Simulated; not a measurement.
# Tl2Se4In2, PBE: a self-consistent calculation at fixed positions

Program: an electronic-structure code (development build), plane waves with its own PAW datasets. The cell is disordered. It was generated, and needn't be a real material.

## Input

Lengths are in Å, energies in eV and positions fractional. Keys for the starting density, mixing and convergence are left out.

```yaml
crystal:
  lattice:
    - [5.403382, -0.2638, 0.464217]
    - [-0.615882, 6.710293, -0.267744]
    - [-0.712886, 0.25488, 6.684493]
  atoms:
    - { symbol: Tl, position: [0.938039, 0.609119, 0.172814] }
    - { symbol: Tl, position: [0.410862, 0.387601, 0.371348] }
    - { symbol: Se, position: [0.253658, 0.961205, 0.590194] }
    - { symbol: Se, position: [0.422031, 0.924014, 0.171379] }
    - { symbol: Se, position: [0.869173, 0.14785, 0.36466] }
    - { symbol: Se, position: [0.993061, 0.535027, 0.629383] }
    - { symbol: In, position: [0.120121, 0.221877, 0.94738] }
    - { symbol: In, position: [0.517835, 0.644144, 0.821437] }
kpoints:
  mp_grid: { grid: [4, 3, 3], shift: [0.5, 0.0, 0.0] }
magnetization:
  spin_polarized: false
scf:
  occupations: { method: fermi_dirac }
  lower_state_search: "off"
hamiltonian:
  pseudopotentials: { kind: paw }
  xc: pbe
basis:
  ecutwfc: 420
```

## Result

- Free energy: -55960.0180 eV per cell, -6995.0022 eV per atom (its zero depends on the PAW datasets)
- Energy extrapolated to zero smearing: -55959.9168 eV per cell
- Valence electrons: 116
- k-points at the start of the run: 18
- Spin: not polarised

Electrons near each atom are the smooth valence density's integral over a sphere (radii in Å: Tl 1.40, Se 1.40, In 1.40). The spheres may overlap, only waves up to 11 Å⁻¹ are summed, and the values aren't ionic charges.

| Atom | Electrons |
|---|---|
| Tl 1 | 11.19 |
| Tl 2 | 11.21 |
| Se 3 | 14.70 |
| Se 4 | 14.75 |
| Se 5 | 14.72 |
| Se 6 | 14.79 |
| In 7 | 11.28 |
| In 8 | 11.28 |

Long-wave Fourier components of the smooth valence density, as the integral over the cell of the density times exp(-iG·r), in electrons:

| h k l | d, Å | Re | Im |
|---|---|---|---|
| 0 0 1 | 6.726 | -12.0 | -9.50 |
| 0 1 0 | 6.675 | -0.44 | -0.68 |
| 1 0 0 | 5.373 | 8.80 | -17.4 |
| 0 1 1 | 4.749 | -10.6 | -5.48 |
| 0 1 -1 | 4.726 | 8.48 | 18.7 |
| 1 -1 0 | 4.511 | -12.3 | -0.23 |
| 1 0 -1 | 4.242 | -17.2 | -3.96 |
| 1 0 1 | 4.155 | 0.83 | 5.10 |
| 1 1 0 | 3.921 | -10.2 | -26.3 |
| 1 -1 -1 | 3.784 | 5.56 | 1.78 |
| 1 -1 1 | 3.710 | 11.1 | 16.7 |
| 1 1 -1 | 3.407 | -23.8 | -6.76 |
| 1 1 1 | 3.369 | -1.44 | -11.9 |
| 0 0 2 | 3.363 | -7.00 | -7.56 |

This state isn't known to be the ground state.
